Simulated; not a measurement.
# Al2RhZn2, r2SCAN with spin-orbit coupling: a self-consistent calculation at fixed positions

Program: an electronic-structure code (development build), plane waves with its own PAW datasets. The cell is a known structure type with other elements put in, then strained and with its atoms displaced. It was generated, and needn't be a real material.

## Input

Lengths are in Å, energies in eV and positions fractional. Keys for the starting density, mixing and convergence are left out.

```yaml
crystal:
  lattice:
    - [-0.054314, 4.041226, -0.020252]
    - [3.902857, -0.054314, -0.043722]
    - [1.980376, 2.019443, -5.056987]
  atoms:
    - { symbol: Al, position: [0.766464, 0.235722, 0.496981] }
    - { symbol: Al, position: [0.265328, 0.754533, 0.499557] }
    - { symbol: Rh, position: [0.997211, 0.987497, 0.001287] }
    - { symbol: Zn, position: [0.373261, 0.382518, 0.2363] }
    - { symbol: Zn, position: [0.603336, 0.605425, 0.762614] }
kpoints:
  mp_grid: { grid: [5, 5, 4], shift: [0.0, 0.5, 0.5] }
magnetization:
  noncollinear: true
  spin_orbit: true
scf:
  occupations: { method: fermi_dirac }
hamiltonian:
  pseudopotentials: { kind: paw_fr }
  xc: r2scan
basis:
  ecutwfc: 500
```

## Result

- Free energy: -14133.8541 eV per cell, -2826.7708 eV per atom (its zero depends on the PAW datasets)
- Energy extrapolated to zero smearing: -14133.8086 eV per cell
- Valence electrons: 47
- k-points at the start of the run: 50
- Spin: spinor wavefunctions, with every site's spin moment under 0.01 μB

Electrons near each atom are the smooth valence density's integral over a sphere (radii in Å: Al 1.40, Rh 1.40, Zn 1.40). The spheres may overlap, only waves up to 11 Å⁻¹ are summed, and the values aren't ionic charges.

| Atom | Electrons |
|---|---|
| Al 1 | 2.37 |
| Al 2 | 2.38 |
| Rh 3 | 15.88 |
| Zn 4 | 11.69 |
| Zn 5 | 11.68 |

Long-wave Fourier components of the smooth valence density, as its integral over the cell times exp(-iG·r), in electrons:

| h k l | d, Å | Re | Im |
|---|---|---|---|
| 0 0 1 | 5.024 | 12.6 | -0.15 |
| 1 0 1 | 3.762 | -0.94 | -0.94 |
| 1 0 0 | 3.735 | -1.50 | -0.82 |
| 0 1 1 | 3.665 | -0.90 | 0.33 |
| 0 1 0 | 3.609 | -1.75 | 0.44 |
| 1 -1 0 | 2.846 | 25.8 | 0.08 |
| 1 1 1 | 2.768 | 25.3 | 2.79 |
| 1 0 2 | 2.592 | 19.1 | 0.83 |
| 0 1 2 | 2.570 | 19.3 | 1.03 |
| 1 0 -1 | 2.565 | 18.5 | 0.92 |
| 0 1 -1 | 2.513 | 17.8 | 1.09 |
| 0 0 2 | 2.512 | -5.54 | -0.24 |
| 1 -1 -1 | 2.486 | 9.92 | -0.49 |
| 1 -1 1 | 2.467 | 10.4 | -0.59 |

This state isn't known to be the ground state.
